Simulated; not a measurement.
# Bi2O4Br2Sr2, PBE: a self-consistent calculation at fixed positions

Program: an electronic-structure code (development build), plane waves with its own PAW datasets. The cell is strained, with displaced atoms. It was generated, and needn't be a real material.

## Input

Lengths are in Å, energies in eV and positions fractional. Keys for the starting density, mixing and convergence are left out.

```yaml
crystal:
  lattice:
    - [5.634174, -0.021902, 0.061095]
    - [2.841438, -6.263196, -0.056621]
    - [-0.059807, -0.076752, -5.902281]
  atoms:
    - { symbol: Bi, position: [0.088988, 0.87472, 0.788993] }
    - { symbol: Bi, position: [0.906099, 0.152573, 0.269543] }
    - { symbol: O, position: [0.268891, 0.01914, 0.992404] }
    - { symbol: O, position: [0.762805, 0.00524, 0.487535] }
    - { symbol: O, position: [0.761196, 0.005401, 0.988042] }
    - { symbol: O, position: [0.241616, 0.96085, 0.515121] }
    - { symbol: Br, position: [0.768968, 0.465057, 0.775102] }
    - { symbol: Br, position: [0.294607, 0.501875, 0.24504] }
    - { symbol: Sr, position: [0.382788, 0.208179, 0.711755] }
    - { symbol: Sr, position: [0.611331, 0.817724, 0.263882] }
kpoints:
  mp_grid: { grid: [4, 3, 3], shift: [0.5, 0.0, 0.0] }
magnetization:
  spin_polarized: false
scf:
  occupations: { method: fermi_dirac }
  lower_state_search: "off"
hamiltonian:
  pseudopotentials: { kind: paw }
  xc: pbe
basis:
  ecutwfc: 420
```

## Result

- Free energy: -39725.2951 eV per cell, -3972.5295 eV per atom (its zero depends on the PAW datasets)
- Energy extrapolated to zero smearing: -39725.2951 eV per cell
- Valence electrons: 88
- k-points at the start of the run: 18
- Spin: not polarised

Electrons near each atom are the smooth valence density's integral over a sphere (radii in Å: Bi 1.40, O 0.95, Br 1.40, Sr 1.40). The spheres may overlap, only waves up to 11 Å⁻¹ are summed, and the values aren't ionic charges.

| Atom | Electrons |
|---|---|
| Bi 1 | 13.06 |
| Bi 2 | 12.86 |
| O 3 | 5.70 |
| O 4 | 5.77 |
| O 5 | 5.70 |
| O 6 | 5.74 |
| Br 7 | 6.10 |
| Br 8 | 6.09 |
| Sr 9 | 8.13 |
| Sr 10 | 8.19 |

Long-wave Fourier components of the smooth valence density, as the integral over the cell of the density times exp(-iG·r), in electrons:

| h k l | d, Å | Re | Im |
|---|---|---|---|
| 0 1 0 | 6.250 | 32.6 | -2.64 |
| 0 0 1 | 5.900 | 0.07 | 0.31 |
| 1 1 0 | 5.152 | 12.9 | -0.61 |
| 1 0 0 | 5.120 | 7.98 | 0.22 |
| 0 1 1 | 4.349 | -3.12 | 2.75 |
| 0 1 -1 | 4.234 | 2.54 | 0.63 |
| 1 0 -1 | 3.926 | -9.23 | -2.71 |
| 1 1 -1 | 3.896 | 2.76 | -0.21 |
| 1 1 1 | 3.865 | -2.43 | -0.24 |
| 1 0 1 | 3.810 | 12.3 | 1.12 |
| 1 2 0 | 3.363 | 8.13 | -0.36 |
| 1 -1 0 | 3.337 | 4.95 | 0.74 |
| 0 2 0 | 3.125 | 13.3 | 3.50 |
| 0 0 2 | 2.950 | -10.4 | 5.83 |

This state isn't known to be the ground state.
